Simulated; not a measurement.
# Tl2CdGeCl4, PBE: a self-consistent calculation at fixed positions

Program: an electronic-structure code (development build), plane waves with its own PAW datasets. The cell is a known structure type with other elements put in, at an estimated volume. It was generated, and needn't be a real material.

## Input

Lengths are in Å, energies in eV and positions fractional. Keys for the starting density, mixing and convergence are left out.

```yaml
crystal:
  lattice:
    - [-4.01463, 4.01463, 3.389626]
    - [4.01463, -4.01463, 3.389626]
    - [4.01463, 4.01463, -3.389626]
  atoms:
    - { symbol: Tl, position: [0.5, 0.0, 0.5] }
    - { symbol: Tl, position: [0.0, 0.5, 0.5] }
    - { symbol: Cd, position: [0.5, 0.5, 0.0] }
    - { symbol: Ge, position: [0.0, 0.0, 0.0] }
    - { symbol: Cl, position: [0.94972, 0.94972, 0.34988] }
    - { symbol: Cl, position: [0.05028, 0.40016, 0.0] }
    - { symbol: Cl, position: [0.59984, 0.59984, 0.65012] }
    - { symbol: Cl, position: [0.40016, 0.05028, 0.0] }
kpoints:
  mp_grid: { grid: [4, 4, 3], shift: [0.0, 0.0, 0.0] }
magnetization:
  spin_polarized: false
scf:
  occupations: { method: fermi_dirac }
  lower_state_search: "off"
hamiltonian:
  pseudopotentials: { kind: paw }
  xc: pbe
total_charge: 1
basis:
  ecutwfc: 420
```

## Result

- Free energy: -39766.8104 eV per cell, -4970.8513 eV per atom (its zero depends on the PAW datasets)
- Energy extrapolated to zero smearing: -39766.7453 eV per cell
- Valence electrons: 87
- k-points at the start of the run: 17
- Spin: not polarised

Electrons near each atom are the smooth valence density's integral over a sphere (radii in Å: Tl 1.40, Cd 1.40, Ge 1.40, Cl 1.28). The spheres may overlap, only waves up to 11 Å⁻¹ are summed, and the values aren't ionic charges.

| Atom | Electrons |
|---|---|
| Tl 1 | 11.08 |
| Tl 2 | 11.08 |
| Cd 3 | 18.51 |
| Ge 4 | 12.50 |
| Cl 5 | 6.15 |
| Cl 6 | 6.15 |
| Cl 7 | 6.15 |
| Cl 8 | 6.15 |

Long-wave Fourier components of the smooth valence density, as its integral over the cell times exp(-iG·r), in electrons:

| h k l | d, Å | Re | Im |
|---|---|---|---|
| 0 0 1 | 5.678 | 13.4 | 0.00 |
| 1 -1 0 | 5.678 | 13.4 | 0.00 |
| 0 1 0 | 5.180 | -3.67 | 0.00 |
| 0 1 -1 | 5.180 | -3.67 | 0.00 |
| 1 0 0 | 5.180 | -3.67 | 0.00 |
| 1 0 -1 | 5.180 | -3.67 | 0.00 |
| 1 -1 -1 | 4.015 | 33.0 | 0.00 |
| 1 -1 1 | 4.015 | 33.0 | 0.00 |
| 1 1 -1 | 3.390 | 24.5 | 0.00 |
| 0 1 1 | 3.173 | -4.72 | -10.8 |
| 1 -2 0 | 3.173 | -4.72 | -10.8 |
| 1 -2 1 | 3.173 | -4.72 | -10.8 |
| 2 -1 0 | 3.173 | -4.72 | 10.8 |
| 2 -1 -1 | 3.173 | -4.72 | 10.8 |

This state isn't known to be the ground state.
